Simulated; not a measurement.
# H2ErIn, r2SCAN: a self-consistent calculation at fixed positions

Program: an electronic-structure code (development build), plane waves with its own PAW datasets. The cell is a known structure type with other elements put in, then strained and with its atoms displaced. It was generated, and needn't be a real material.

## Input

Lengths are in Å, energies in eV and positions fractional. Keys for the starting density, mixing and convergence are left out.

```yaml
crystal:
  lattice:
    - [0.006438, 3.08276, 3.07454]
    - [3.088721, 0.000857, 3.080121]
    - [3.086992, 3.086612, 0.002586]
  atoms:
    - { symbol: H, position: [0.246549, 0.257174, 0.239873] }
    - { symbol: H, position: [0.760501, 0.738039, 0.740705] }
    - { symbol: Er, position: [0.994697, 0.983011, 0.007807] }
    - { symbol: In, position: [0.499263, 0.492407, 0.528467] }
kpoints:
  mp_grid: { grid: [5, 5, 5], shift: [0.5, 0.5, 0.0] }
magnetization:
  spin_polarized: false
scf:
  occupations: { method: fermi_dirac }
  lower_state_search: standard
hamiltonian:
  pseudopotentials: { kind: paw }
  xc: r2scan
basis:
  ecutwfc: 500
```

## Result

- Free energy: -17740.5470 eV per cell, -4435.1367 eV per atom (its zero depends on the PAW datasets)
- Energy extrapolated to zero smearing: -17740.3682 eV per cell
- Valence electrons: 37
- k-points at the start of the run: 63
- Spin: not polarised

Electrons near each atom are the smooth valence density's integral over a sphere (radii in Å: H 0.66, Er 1.40, In 1.40). The spheres may overlap, only waves up to 11 Å⁻¹ are summed, and the values aren't ionic charges.

| Atom | Electrons |
|---|---|
| H 1 | 0.56 |
| H 2 | 0.56 |
| Er 3 | 20.04 |
| In 4 | 11.57 |

Long-wave Fourier components of the smooth valence density, as its integral over the cell times exp(-iG·r), in electrons:

| h k l | d, Å | Re | Im |
|---|---|---|---|
| 1 1 1 | 3.562 | 7.41 | 2.57 |
| 0 1 0 | 3.561 | 7.21 | 1.31 |
| 0 0 1 | 3.558 | 7.50 | 0.74 |
| 1 0 0 | 3.552 | 7.44 | 0.50 |
| 0 1 1 | 3.085 | 21.1 | -0.26 |
| 1 0 1 | 3.084 | 21.0 | -1.63 |
| 1 1 0 | 3.076 | 20.9 | 2.49 |
| 1 1 2 | 2.183 | 17.3 | -1.01 |
| 1 2 1 | 2.181 | 17.3 | 1.86 |
| 1 -1 0 | 2.179 | 17.5 | -1.09 |
| 0 1 -1 | 2.179 | 17.3 | 2.89 |
| 2 1 1 | 2.177 | 17.4 | 0.78 |
| 1 0 -1 | 2.175 | 17.4 | 1.80 |
| 1 2 2 | 1.862 | 5.23 | 2.48 |

This state isn't known to be the ground state.
